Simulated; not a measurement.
# SnSc8N6, PBE: a self-consistent calculation at fixed positions

Program: an electronic-structure code (development build), plane waves with its own PAW datasets. The cell is disordered. It was generated, and needn't be a real material.

## Input

Lengths are in Å, energies in eV and positions fractional. Keys for the starting density, mixing and convergence are left out.

```yaml
crystal:
  lattice:
    - [5.443406, 0.132817, -1.683491]
    - [0.441394, 6.326939, -0.147827]
    - [4.28477, -0.568418, 4.816727]
  atoms:
    - { symbol: Sn, position: [0.424829, 0.079755, 0.378817] }
    - { symbol: Sc, position: [0.307222, 0.475626, 0.835161] }
    - { symbol: Sc, position: [0.106386, 0.303483, 0.252657] }
    - { symbol: Sc, position: [0.951382, 0.182916, 0.906332] }
    - { symbol: Sc, position: [0.588326, 0.96639, 0.818954] }
    - { symbol: Sc, position: [0.870675, 0.784957, 0.068769] }
    - { symbol: Sc, position: [0.041262, 0.86641, 0.413997] }
    - { symbol: Sc, position: [0.424484, 0.53721, 0.381295] }
    - { symbol: Sc, position: [0.825935, 0.539286, 0.714458] }
    - { symbol: "N", position: [0.799264, 0.097829, 0.314431] }
    - { symbol: "N", position: [0.813532, 0.5891, 0.354462] }
    - { symbol: "N", position: [0.638278, 0.823359, 0.46168] }
    - { symbol: "N", position: [0.870378, 0.194531, 0.591825] }
    - { symbol: "N", position: [0.176492, 0.980558, 0.066987] }
    - { symbol: "N", position: [0.35267, 0.680719, 0.103178] }
kpoints:
  mp_grid: { grid: [4, 3, 3], shift: [0.5, 0.0, 0.5] }
magnetization:
  spin_polarized: false
scf:
  occupations: { method: fermi_dirac }
  lower_state_search: "off"
hamiltonian:
  pseudopotentials: { kind: paw }
  xc: pbe
basis:
  ecutwfc: 420
```

## Result

- Free energy: -25412.7309 eV per cell, -1694.1821 eV per atom (its zero depends on the PAW datasets)
- Energy extrapolated to zero smearing: -25412.5435 eV per cell
- Valence electrons: 132
- k-points at the start of the run: 18
- Spin: not polarised

Electrons near each atom are the smooth valence density's integral over a sphere (radii in Å: Sn 1.40, Sc 1.40, N 1.02). The spheres may overlap, only waves up to 11 Å⁻¹ are summed, and the values aren't ionic charges.

| Atom | Electrons |
|---|---|
| Sn 1 | 12.77 |
| Sc 2 | 9.79 |
| Sc 3 | 10.10 |
| Sc 4 | 9.82 |
| Sc 5 | 9.78 |
| Sc 6 | 9.98 |
| Sc 7 | 10.22 |
| Sc 8 | 9.83 |
| Sc 9 | 9.85 |
| N 10 | 4.82 |
| N 11 | 4.88 |
| N 12 | 4.88 |
| N 13 | 4.77 |
| N 14 | 4.79 |
| N 15 | 4.68 |

Long-wave Fourier components of the smooth valence density, as its integral over the cell times exp(-iG·r), in electrons:

| h k l | d, Å | Re | Im |
|---|---|---|---|
| 0 1 0 | 6.277 | 7.43 | 2.16 |
| 0 0 1 | 5.867 | -5.78 | -12.8 |
| 1 0 0 | 5.151 | 8.33 | 3.59 |
| 1 0 1 | 5.062 | -3.38 | -5.48 |
| 0 1 -1 | 4.539 | -3.16 | 8.89 |
| 1 1 0 | 4.269 | -6.98 | 0.77 |
| 0 1 1 | 4.071 | 3.30 | -7.11 |
| 1 1 1 | 4.013 | 3.23 | -0.27 |
| 1 -1 1 | 3.872 | -4.56 | 1.31 |
| 1 -1 0 | 3.746 | 8.62 | 12.0 |
| 1 0 -1 | 3.254 | 19.0 | -2.40 |
| 1 0 2 | 3.187 | 8.93 | -13.8 |
| 0 2 0 | 3.139 | 11.4 | -7.61 |
| 1 1 -1 | 3.075 | 0.77 | 2.16 |

This state isn't known to be the ground state.
